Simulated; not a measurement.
# EuPd2Ge2, PBE +U: a self-consistent calculation at fixed positions

Program: an electronic-structure code (development build), plane waves with its own PAW datasets. The cell is a known structure type with other elements put in, at an estimated volume. It was generated, and needn't be a real material.

## Input

Lengths are in Å, energies in eV and positions fractional. Keys for the starting density, mixing and convergence are left out.

```yaml
crystal:
  lattice:
    - [0.0, 4.30918222, 0.0]
    - [4.30918222, 0.0, 0.0]
    - [2.15459111, 2.15459111, -5.06868174]
  atoms:
    - { symbol: Eu, position: [0.0, 0.0, 0.0] }
    - { symbol: Pd, position: [0.75, 0.25, 0.5] }
    - { symbol: Pd, position: [0.25, 0.75, 0.5] }
    - { symbol: Ge, position: [0.375, 0.375, 0.25] }
    - { symbol: Ge, position: [0.625, 0.625, 0.75] }
kpoints:
  mp_grid: { grid: [5, 5, 4], shift: [0.0, 0.0, 0.0] }
magnetization:
  spin_polarized: true
scf:
  occupations: { method: fermi_dirac, width: 0.1184 }
hamiltonian:
  pseudopotentials: { kind: paw }
  xc: pbe
  hubbard:
    projectors: all-electron-ortho-atomic
    sites: [{ species: Eu, l: f, u: 4.9, j: 0.59 }]
basis:
  ecutwfc: 420
```

## Result

- Free energy: -31305.4975 eV per cell, -6261.0995 eV per atom (its zero depends on the PAW datasets)
- Energy extrapolated to zero smearing: -31305.4255 eV per cell
- Valence electrons: 81
- k-points at the start of the run: 33
- Spin: collinear
- Total spin moment of the cell: about 7.1 μB

Electrons near each atom are the smooth valence density's integral over a sphere (radii in Å: Eu 1.40, Pd 1.40, Ge 1.40). The spheres may overlap, only waves up to 11 Å⁻¹ are summed, and the values aren't ionic charges. The spin moments are the program's own, from other spheres that don't overlap.

| Atom | Electrons | Spin moment, μB |
|---|---|---|
| Eu 1 | 14.87 | 6.88 |
| Pd 2 | 17.48 | 0.01 |
| Pd 3 | 17.48 | 0.01 |
| Ge 4 | 13.22 | 0.00 |
| Ge 5 | 13.22 | 0.00 |

Eigenvalues of the Hubbard occupation matrices (spin up; spin down):

- Eu 1 4f: 0.97 0.98 0.98 0.98 0.99 0.99 0.99; 0.00 0.00 0.00 0.00 0.00 0.00 0.00

Long-wave Fourier components of the smooth valence density, as its integral over the cell times exp(-iG·r), in electrons:

| h k l | d, Å | Re | Im |
|---|---|---|---|
| 0 0 1 | 5.069 | -17.1 | 0.00 |
| 0 1 0 | 3.966 | -3.70 | 0.00 |
| 0 1 1 | 3.966 | -3.70 | 0.00 |
| 1 0 0 | 3.966 | -3.70 | 0.00 |
| 1 0 1 | 3.966 | -3.70 | 0.00 |
| 1 1 1 | 3.047 | 5.77 | 0.00 |
| 1 -1 0 | 3.047 | 5.77 | 0.00 |
| 0 1 2 | 2.659 | 21.4 | 0.00 |
| 0 1 -1 | 2.659 | 21.4 | 0.00 |
| 1 0 2 | 2.659 | 21.4 | 0.00 |
| 1 0 -1 | 2.659 | 21.4 | 0.00 |
| 1 1 0 | 2.611 | 29.1 | 0.00 |
| 1 1 2 | 2.611 | 29.1 | 0.00 |
| 1 -1 1 | 2.611 | 29.1 | 0.00 |

This state isn't known to be the ground state.
